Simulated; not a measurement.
# Ni8Mn2Si2, r2SCAN: a self-consistent calculation at fixed positions

Program: an electronic-structure code (development build), plane waves with its own PAW datasets. The cell is a known structure type with other elements put in, at an estimated volume. It was generated, and needn't be a real material.

## Input

Lengths are in Å, energies in eV and positions fractional. Keys for the starting density, mixing and convergence are left out.

```yaml
crystal:
  lattice:
    - [4.899096, 0.0, 0.0]
    - [-2.449548, 4.242746, 0.0]
    - [0.0, 0.0, 6.832067]
  atoms:
    - { symbol: Ni, position: [0.3333, 0.6667, 0.0] }
    - { symbol: Ni, position: [0.6666, 0.3333, 0.0] }
    - { symbol: Mn, position: [0.0, 0.0, 0.0] }
    - { symbol: Ni, position: [0.5, 0.0, 0.287] }
    - { symbol: Ni, position: [0.5, 0.5, 0.287] }
    - { symbol: Ni, position: [0.0, 0.5, 0.287] }
    - { symbol: Ni, position: [0.0, 0.5, 0.713] }
    - { symbol: Ni, position: [0.5, 0.5, 0.713] }
    - { symbol: Ni, position: [0.5, 0.0, 0.713] }
    - { symbol: Si, position: [0.3333, 0.6667, 0.5] }
    - { symbol: Si, position: [0.6666, 0.3333, 0.5] }
    - { symbol: Mn, position: [0.0, 0.0, 0.5] }
kpoints:
  mp_grid: { grid: [4, 4, 3], shift: [0.0, 0.0, 0.0] }
magnetization:
  spin_polarized: false
scf:
  occupations: { method: fermi_dirac }
  lower_state_search: "off"
hamiltonian:
  pseudopotentials: { kind: paw }
  xc: r2scan
basis:
  ecutwfc: 500
```

## Result

- Free energy: -55840.5085 eV per cell, -4653.3757 eV per atom (its zero depends on the PAW datasets)
- Energy extrapolated to zero smearing: -55840.1477 eV per cell
- Valence electrons: 182
- k-points at the start of the run: 14
- Spin: not polarised

Electrons near each atom are the smooth valence density's integral over a sphere (radii in Å: Ni 1.38, Mn 1.40, Si 1.40). The spheres may overlap, only waves up to 11 Å⁻¹ are summed, and the values aren't ionic charges.

| Atom | Electrons |
|---|---|
| Ni 1 | 17.79 |
| Ni 2 | 17.79 |
| Mn 3 | 13.88 |
| Ni 4 | 18.49 |
| Ni 5 | 18.49 |
| Ni 6 | 18.49 |
| Ni 7 | 18.49 |
| Ni 8 | 18.49 |
| Ni 9 | 18.49 |
| Si 10 | 5.74 |
| Si 11 | 5.74 |
| Mn 12 | 14.11 |

Long-wave Fourier components of the smooth valence density, as its integral over the cell times exp(-iG·r), in electrons:

| h k l | d, Å | Re | Im |
|---|---|---|---|
| 0 0 1 | 6.832 | 4.12 | 0.00 |
| 0 1 0 | 4.243 | -24.1 | 0.00 |
| 1 0 0 | 4.243 | -24.2 | -0.01 |
| 1 -1 0 | 4.243 | -24.2 | -0.01 |
| 0 1 1 | 3.604 | -6.22 | 0.00 |
| 0 1 -1 | 3.604 | -6.22 | 0.00 |
| 1 0 1 | 3.604 | -6.23 | 0.00 |
| 1 0 -1 | 3.604 | -6.23 | 0.00 |
| 1 -1 1 | 3.604 | -6.23 | 0.00 |
| 1 -1 -1 | 3.604 | -6.23 | 0.00 |
| 0 0 2 | 3.416 | -23.2 | 0.00 |
| 0 1 2 | 2.661 | 28.4 | 0.00 |
| 0 1 -2 | 2.661 | 28.4 | 0.00 |
| 1 0 2 | 2.661 | 28.4 | 0.00 |

This state isn't known to be the ground state.
